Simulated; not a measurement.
# Pt4Na2N4Be4Ca2, PBE: a self-consistent calculation at fixed positions

Program: an electronic-structure code (development build), plane waves with its own PAW datasets. The cell is a stack of two films. It was generated, and needn't be a real material.

## Input

Lengths are in Å, energies in eV and positions fractional. Keys for the starting density, mixing and convergence are left out.

```yaml
crystal:
  lattice:
    - [5.185363, -0.149071, 0.036912]
    - [0.217571, -7.642488, -0.018335]
    - [0.041876, 0.014251, 6.047501]
  atoms:
    - { symbol: Pt, position: [0.123132, 0.877865, 0.105871] }
    - { symbol: Pt, position: [0.883622, 0.626362, 0.316913] }
    - { symbol: Pt, position: [0.379095, 0.130513, 0.323392] }
    - { symbol: Pt, position: [0.625594, 0.877647, 0.101313] }
    - { symbol: Na, position: [0.372747, 0.499397, 0.105715] }
    - { symbol: Na, position: [0.872862, 0.24946, 0.115292] }
    - { symbol: "N", position: [0.37561, 0.984412, 0.572445] }
    - { symbol: "N", position: [0.578412, 0.649431, 0.723244] }
    - { symbol: "N", position: [0.758676, 0.993028, 0.867443] }
    - { symbol: "N", position: [0.567583, 0.320849, 0.712119] }
    - { symbol: Be, position: [0.435926, 0.490613, 0.627224] }
    - { symbol: Be, position: [0.560198, 0.115353, 0.710148] }
    - { symbol: Be, position: [0.713723, 0.489701, 0.831387] }
    - { symbol: Be, position: [0.582824, 0.865094, 0.713707] }
    - { symbol: Ca, position: [0.061668, 0.243677, 0.71845] }
    - { symbol: Ca, position: [0.082743, 0.739047, 0.720051] }
kpoints:
  mp_grid: { grid: [4, 3, 3], shift: [0.5, 0.5, 0.0] }
magnetization:
  spin_polarized: false
scf:
  occupations: { method: fermi_dirac }
  lower_state_search: "off"
hamiltonian:
  pseudopotentials: { kind: paw }
  xc: pbe
basis:
  ecutwfc: 420
```

## Result

- Free energy: -58605.6492 eV per cell, -3662.8531 eV per atom (its zero depends on the PAW datasets)
- Energy extrapolated to zero smearing: -58605.5428 eV per cell
- Valence electrons: 138
- k-points at the start of the run: 18
- Spin: not polarised

Electrons near each atom are the smooth valence density's integral over a sphere (radii in Å: Pt 1.40, Na 1.40, N 1.02, Be 1.31, Ca 1.40). The spheres may overlap, only waves up to 11 Å⁻¹ are summed, and the values aren't ionic charges.

| Atom | Electrons |
|---|---|
| Pt 1 | 17.04 |
| Pt 2 | 16.83 |
| Pt 3 | 17.18 |
| Pt 4 | 17.43 |
| Na 5 | 8.39 |
| Na 6 | 8.43 |
| N 7 | 5.07 |
| N 8 | 5.08 |
| N 9 | 5.15 |
| N 10 | 5.07 |
| Be 11 | 3.63 |
| Be 12 | 4.03 |
| Be 13 | 3.36 |
| Be 14 | 3.94 |
| Ca 15 | 8.53 |
| Ca 16 | 8.69 |

Long-wave Fourier components of the smooth valence density, as its integral over the cell times exp(-iG·r), in electrons:

| h k l | d, Å | Re | Im |
|---|---|---|---|
| 0 1 0 | 7.633 | 18.4 | 14.5 |
| 0 0 1 | 6.047 | 16.9 | -22.1 |
| 1 0 0 | 5.179 | -0.17 | 0.05 |
| 0 1 -1 | 4.752 | 3.08 | 18.2 |
| 0 1 1 | 4.728 | 17.2 | 3.75 |
| 1 1 0 | 4.404 | -15.6 | 1.39 |
| 1 -1 0 | 4.176 | -0.54 | -17.5 |
| 1 0 1 | 3.961 | 2.04 | 6.85 |
| 1 0 -1 | 3.906 | 3.65 | 6.72 |
| 0 2 0 | 3.817 | -7.63 | -0.90 |
| 1 1 1 | 3.575 | 21.0 | 22.9 |
| 1 1 -1 | 3.545 | 18.0 | -13.9 |
| 1 -1 1 | 3.460 | -13.4 | 24.6 |
| 1 -1 -1 | 3.413 | 18.3 | 20.6 |

This state isn't known to be the ground state.
